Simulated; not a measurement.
# Te12Sb2Ba, r2SCAN: a self-consistent calculation at fixed positions

Program: an electronic-structure code (development build), plane waves with its own PAW datasets. The cell is a known structure type with other elements put in, at an estimated volume, with no exact symmetry. It was generated, and needn't be a real material.

## Input

Lengths are in Å, energies in eV and positions fractional. Keys for the starting density, mixing and convergence are left out.

```yaml
crystal:
  lattice:
    - [6.353699, 0.0, 0.0]
    - [-2.944696, 5.906144, 0.0]
    - [-1.996661, -4.177131, 10.221067]
  atoms:
    - { symbol: Te, position: [0.297, 0.864, 0.515] }
    - { symbol: Sb, position: [0.898, 0.617, 0.395] }
    - { symbol: Sb, position: [0.578, 0.264, 0.896] }
    - { symbol: Te, position: [0.18, 0.017, 0.771] }
    - { symbol: Te, position: [0.797, 0.852, 0.515] }
    - { symbol: Te, position: [0.477, 0.5, 0.021] }
    - { symbol: Te, position: [0.633, 0.482, 0.771] }
    - { symbol: Te, position: [0.679, 0.029, 0.771] }
    - { symbol: Te, position: [0.999, 0.382, 0.27] }
    - { symbol: Te, position: [0.501, 0.37, 0.27] }
    - { symbol: Te, position: [0.522, 0.047, 0.021] }
    - { symbol: Te, position: [0.953, 0.835, 0.27] }
    - { symbol: Te, position: [0.975, 0.511, 0.021] }
    - { symbol: Ba, position: [0.0, 0.0, 0.0] }
    - { symbol: Te, position: [0.843, 0.4, 0.515] }
kpoints:
  mp_grid: { grid: [4, 4, 2], shift: [0.5, 0.0, 0.0] }
magnetization:
  spin_polarized: false
scf:
  occupations: { method: methfessel_paxton, width: 0.0202 }
  lower_state_search: "off"
hamiltonian:
  pseudopotentials: { kind: paw }
  xc: r2scan
basis:
  ecutwfc: 500
```

## Result

- Free energy: -102848.9984 eV per cell, -6856.5999 eV per atom (its zero depends on the PAW datasets)
- Energy extrapolated to zero smearing: -102848.9982 eV per cell
- Valence electrons: 232
- k-points at the start of the run: 16
- Spin: not polarised

Electrons near each atom are the smooth valence density's integral over a sphere (radii in Å: Te 1.40, Sb 1.40, Ba 1.40). The spheres may overlap, only waves up to 11 Å⁻¹ are summed, and the values aren't ionic charges.

| Atom | Electrons |
|---|---|
| Te 1 | 14.57 |
| Sb 2 | 15.80 |
| Sb 3 | 15.69 |
| Te 4 | 14.66 |
| Te 5 | 14.60 |
| Te 6 | 14.62 |
| Te 7 | 14.58 |
| Te 8 | 14.65 |
| Te 9 | 14.59 |
| Te 10 | 14.60 |
| Te 11 | 14.70 |
| Te 12 | 14.59 |
| Te 13 | 14.66 |
| Ba 14 | 7.62 |
| Te 15 | 14.58 |

Long-wave Fourier components of the smooth valence density, as its integral over the cell times exp(-iG·r), in electrons:

| h k l | d, Å | Re | Im |
|---|---|---|---|
| 0 0 1 | 10.221 | 9.05 | -1.77 |
| 0 1 -1 | 5.823 | -12.2 | -65.4 |
| 1 0 -1 | 5.577 | -27.3 | 22.5 |
| 1 -1 0 | 5.499 | -9.50 | -53.6 |
| 0 1 0 | 5.467 | -10.3 | -6.69 |
| 1 0 0 | 5.355 | 3.70 | 39.8 |
| 0 0 2 | 5.111 | 13.3 | 25.9 |
| 1 -1 1 | 4.915 | 4.62 | -0.30 |
| 1 -1 -1 | 4.774 | 2.28 | 5.43 |
| 0 1 -2 | 4.732 | -12.4 | 26.2 |
| 1 0 -2 | 4.537 | 9.91 | 0.78 |
| 0 1 1 | 4.205 | 4.88 | 0.35 |
| 1 0 1 | 4.198 | -34.8 | -36.8 |
| 1 -1 2 | 3.811 | -7.87 | 7.26 |

This state isn't known to be the ground state.
